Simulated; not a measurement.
# Sc6Sb2Fe, PBE: a self-consistent calculation at fixed positions

Program: an electronic-structure code (development build), plane waves with its own PAW datasets. The cell is a slab in vacuum. It was generated, and needn't be a real material.

## Input

Lengths are in Å, energies in eV and positions fractional. Keys for the starting density, mixing and convergence are left out.

```yaml
crystal:
  lattice:
    - [8.813654, 0.0, 0.0]
    - [-3.453996, 6.848056, 0.0]
    - [0.0, 0.0, 14.749234]
  atoms:
    - { symbol: Sc, position: [0.948188, 0.212416, 0.038024] }
    - { symbol: Sc, position: [0.513997, 0.643089, 0.220979] }
    - { symbol: Sc, position: [0.143673, 0.950604, 0.090887] }
    - { symbol: Sb, position: [0.44714, 0.234435, 0.187256] }
    - { symbol: Sb, position: [0.193172, 0.593465, 0.111419] }
    - { symbol: Sc, position: [0.824854, 0.522856, 0.147931] }
    - { symbol: Sc, position: [0.381534, 0.396459, 0.006464] }
    - { symbol: Sc, position: [0.539196, 0.962508, 0.064553] }
    - { symbol: Fe, position: [0.812006, 0.905999, 0.151691] }
kpoints:
  mp_grid: { grid: [3, 3, 1], shift: [0.5, 0.5, 0.0] }
magnetization:
  spin_polarized: false
scf:
  occupations: { method: fermi_dirac }
  lower_state_search: "off"
hamiltonian:
  pseudopotentials: { kind: paw }
  xc: pbe
basis:
  ecutwfc: 420
```

## Result

- Free energy: -30257.9761 eV per cell, -3361.9973 eV per atom (its zero depends on the PAW datasets)
- Energy extrapolated to zero smearing: -30257.6764 eV per cell
- Valence electrons: 112
- k-points at the start of the run: 5
- Spin: not polarised

Electrons near each atom are the smooth valence density's integral over a sphere (radii in Å: Sc 1.40, Sb 1.40, Fe 1.40). The spheres may overlap, only waves up to 11 Å⁻¹ are summed, and the values aren't ionic charges.

| Atom | Electrons |
|---|---|
| Sc 1 | 9.39 |
| Sc 2 | 9.38 |
| Sc 3 | 9.38 |
| Sb 4 | 13.15 |
| Sb 5 | 13.19 |
| Sc 6 | 9.29 |
| Sc 7 | 9.29 |
| Sc 8 | 9.31 |
| Fe 9 | 15.28 |

Long-wave Fourier components of the smooth valence density, as its integral over the cell times exp(-iG·r), in electrons:

| h k l | d, Å | Re | Im |
|---|---|---|---|
| 0 0 1 | 14.749 | 74.1 | -67.8 |
| 1 0 0 | 7.869 | -8.96 | -2.42 |
| 0 0 2 | 7.375 | 5.09 | -71.8 |
| 1 0 1 | 6.943 | 5.28 | 2.96 |
| 1 0 -1 | 6.943 | -3.03 | -14.2 |
| 1 -1 0 | 6.941 | 11.8 | 6.72 |
| 0 1 0 | 6.848 | 0.55 | 1.22 |
| 1 -1 1 | 6.280 | 1.96 | -0.47 |
| 1 -1 -1 | 6.280 | 4.56 | 16.9 |
| 0 1 1 | 6.211 | 10.6 | -2.26 |
| 0 1 -1 | 6.211 | -4.18 | -2.75 |
| 1 0 2 | 5.381 | 13.8 | -14.8 |
| 1 0 -2 | 5.381 | 9.79 | -7.75 |
| 1 -1 2 | 5.054 | -7.94 | 10.7 |

This state isn't known to be the ground state.
